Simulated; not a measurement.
# Zr2S4, r2SCANh: a self-consistent calculation at fixed positions

Program: an electronic-structure code (development build), plane waves with its own PAW datasets. The cell is a known structure type with other elements put in, at an estimated volume. It was generated, and needn't be a real material.

## Input

Lengths are in Å, energies in eV and positions fractional. Keys for the starting density, mixing and convergence are left out.

```yaml
crystal:
  lattice:
    - [1.577219, 2.73182, 0.0]
    - [-1.577219, 2.73182, 0.0]
    - [0.0, 0.0, 12.435582]
  atoms:
    - { symbol: Zr, position: [0.33333, 0.33334, 0.25] }
    - { symbol: Zr, position: [0.66666, 0.66667, 0.75] }
    - { symbol: S, position: [0.33333, 0.33334, 0.621] }
    - { symbol: S, position: [0.66666, 0.66667, 0.121] }
    - { symbol: S, position: [0.33333, 0.33334, 0.879] }
    - { symbol: S, position: [0.66667, 0.66667, 0.379] }
kpoints:
  mp_grid: { grid: [4, 4, 1], shift: [0, 0, 0] }
magnetization:
  spin_polarized: false
scf:
  occupations: { method: gaussian, width: 0.1247 }
hamiltonian:
  pseudopotentials: { kind: paw }
  xc: r2scanh
basis:
  ecutwfc: 500
```

## Result

The hybrid ran on the mesh above. Its free energy and density were then corrected to a 7×7×2 mesh, by adding the change that an r2SCAN run showed between the two meshes.

- Free energy: -12018.6970 eV per cell, -2003.1162 eV per atom (its zero depends on the PAW datasets)
- Valence electrons: 48
- k-points at the start of the run: 4
- Spin: not polarised

Electrons near each atom are the smooth valence density's integral over a sphere (radii in Å: Zr 1.40, S 1.32). The spheres may overlap, only waves up to 11 Å⁻¹ are summed, and the values aren't ionic charges.

| Atom | Electrons |
|---|---|
| Zr 1 | 10.62 |
| Zr 2 | 10.62 |
| S 3 | 5.61 |
| S 4 | 5.61 |
| S 5 | 5.61 |
| S 6 | 5.61 |

Long-wave Fourier components of the smooth valence density, as its integral over the cell times exp(-iG·r), in electrons:

| h k l | d, Å | Re | Im |
|---|---|---|---|
| 0 0 2 | 6.218 | -18.7 | 0.00 |
| 0 0 4 | 3.109 | 0.95 | 0.00 |
| 1 1 0 | 2.732 | -9.92 | 0.00 |
| 0 1 0 | 2.732 | -9.92 | 0.00 |
| 1 0 0 | 2.732 | -9.92 | 0.00 |
| 1 1 1 | 2.668 | 3.69 | 0.00 |
| 1 1 -1 | 2.668 | -3.69 | 0.00 |
| 0 1 1 | 2.668 | -3.69 | 0.00 |
| 0 1 -1 | 2.668 | 3.69 | 0.00 |
| 1 0 1 | 2.668 | -3.69 | 0.00 |
| 1 0 -1 | 2.668 | 3.69 | 0.00 |
| 0 1 2 | 2.501 | 4.78 | 0.00 |
| 0 1 -2 | 2.501 | 4.78 | 0.00 |
| 1 0 2 | 2.501 | 4.78 | 0.00 |

This state isn't known to be the ground state.
